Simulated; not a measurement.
# Pt5PMnIn, PBE: a self-consistent calculation at fixed positions

Program: an electronic-structure code (development build), plane waves with its own PAW datasets. The cell is a stack of two films. It was generated, and needn't be a real material.

## Input

Lengths are in Å, energies in eV and positions fractional. Keys for the starting density, mixing and convergence are left out.

```yaml
crystal:
  lattice:
    - [6.953182, 0.035021, -0.003095]
    - [0.1017, -4.057379, -0.040429]
    - [-0.002977, 0.067116, 6.72452]
  atoms:
    - { symbol: Pt, position: [0.062191, 0.890578, 0.161313] }
    - { symbol: Pt, position: [0.079767, 0.389976, 0.427555] }
    - { symbol: Pt, position: [0.502344, 0.890986, 0.151278] }
    - { symbol: Pt, position: [0.50044, 0.37344, 0.428419] }
    - { symbol: Pt, position: [0.786237, 0.394369, 0.150908] }
    - { symbol: P, position: [0.279139, 0.393042, 0.154657] }
    - { symbol: Mn, position: [0.781715, 0.894513, 0.422108] }
    - { symbol: In, position: [0.557472, 0.740173, 0.77338] }
kpoints:
  mp_grid: { grid: [3, 5, 3], shift: [0.5, 0.0, 0.5] }
magnetization:
  spin_polarized: false
scf:
  occupations: { method: fermi_dirac }
  lower_state_search: "off"
hamiltonian:
  pseudopotentials: { kind: paw }
  xc: pbe
basis:
  ecutwfc: 420
```

## Result

- Free energy: -72864.7329 eV per cell, -9108.0916 eV per atom (its zero depends on the PAW datasets)
- Energy extrapolated to zero smearing: -72864.5528 eV per cell
- Valence electrons: 123
- k-points at the start of the run: 23
- Spin: not polarised

Electrons near each atom are the smooth valence density's integral over a sphere (radii in Å: Pt 1.40, P 1.39, Mn 1.40, In 1.40). The spheres may overlap, only waves up to 11 Å⁻¹ are summed, and the values aren't ionic charges.

| Atom | Electrons |
|---|---|
| Pt 1 | 16.95 |
| Pt 2 | 16.92 |
| Pt 3 | 17.01 |
| Pt 4 | 16.96 |
| Pt 5 | 16.86 |
| P 6 | 4.88 |
| Mn 7 | 14.24 |
| In 8 | 11.35 |

Long-wave Fourier components of the smooth valence density, as its integral over the cell times exp(-iG·r), in electrons:

| h k l | d, Å | Re | Im |
|---|---|---|---|
| 1 0 0 | 6.952 | -8.25 | 15.7 |
| 0 0 1 | 6.723 | -9.92 | -52.6 |
| 1 0 -1 | 4.834 | -5.33 | 11.1 |
| 1 0 1 | 4.832 | 1.97 | -12.1 |
| 0 1 0 | 4.057 | -2.82 | 5.54 |
| 1 1 0 | 3.535 | -4.76 | -4.84 |
| 0 1 -1 | 3.505 | 19.0 | 16.7 |
| 2 0 0 | 3.476 | 22.6 | -14.5 |
| 1 -1 0 | 3.474 | 4.63 | 8.46 |
| 0 1 1 | 3.443 | 5.51 | 10.0 |
| 0 0 2 | 3.362 | -0.67 | -4.81 |
| 1 1 -1 | 3.152 | 4.87 | -18.4 |
| 1 -1 1 | 3.108 | -26.2 | -5.28 |
| 1 1 1 | 3.107 | 13.9 | -25.6 |

This state isn't known to be the ground state.
